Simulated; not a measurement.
# Cd, HSE06: a self-consistent calculation at fixed positions

Program: an electronic-structure code (development build), plane waves with its own PAW datasets. The cell is a known structure type with other elements put in, at an estimated volume. It was generated, and needn't be a real material.

## Input

Lengths are in Å, energies in eV and positions fractional. Keys for the starting density, mixing and convergence are left out.

```yaml
crystal:
  lattice:
    - [0.0, 2.653433, 2.653433]
    - [2.653433, 0.0, 2.653433]
    - [2.653433, 2.653433, 0.0]
  atoms:
    - { symbol: Cd, position: [0.0, 0.0, 0.0] }
kpoints:
  mp_grid: { grid: [4, 4, 4], shift: [0, 0, 0] }
magnetization:
  spin_polarized: false
scf:
  occupations: { method: fermi_dirac }
hamiltonian:
  pseudopotentials: { kind: paw }
  xc: hse06
basis:
  ecutwfc: 420
```

## Result

The hybrid ran on the mesh above. Its free energy and density were then corrected to a 6×6×6 mesh, by adding the change that a PBE run showed between the two meshes.

- Free energy: -8257.7124 eV per cell, -8257.7124 eV per atom (its zero depends on the PAW datasets)
- Valence electrons: 20
- k-points at the start of the run: 8
- Spin: not polarised

Electrons near each atom are the smooth valence density's integral over a sphere (radii in Å: Cd 1.40). The spheres may overlap, only waves up to 11 Å⁻¹ are summed, and the values aren't ionic charges.

| Atom | Electrons |
|---|---|
| Cd 1 | 18.54 |

Long-wave Fourier components of the smooth valence density, as its integral over the cell times exp(-iG·r), in electrons:

| h k l | d, Å | Re | Im |
|---|---|---|---|
| 0 0 1 | 3.064 | 13.6 | 0.00 |
| 0 1 0 | 3.064 | 13.6 | 0.00 |
| 1 0 0 | 3.064 | 13.6 | 0.00 |
| 1 1 1 | 3.064 | 13.6 | 0.00 |
| 0 1 1 | 2.653 | 12.3 | 0.00 |
| 1 0 1 | 2.653 | 12.3 | 0.00 |
| 1 1 0 | 2.653 | 12.3 | 0.00 |
| 0 1 -1 | 1.876 | 8.58 | 0.00 |
| 1 0 -1 | 1.876 | 8.58 | 0.00 |
| 1 1 2 | 1.876 | 8.58 | 0.00 |
| 1 2 1 | 1.876 | 8.58 | 0.00 |
| 1 -1 0 | 1.876 | 8.58 | 0.00 |
| 2 1 1 | 1.876 | 8.58 | 0.00 |
| 0 1 2 | 1.600 | 6.66 | 0.00 |

This state isn't known to be the ground state.
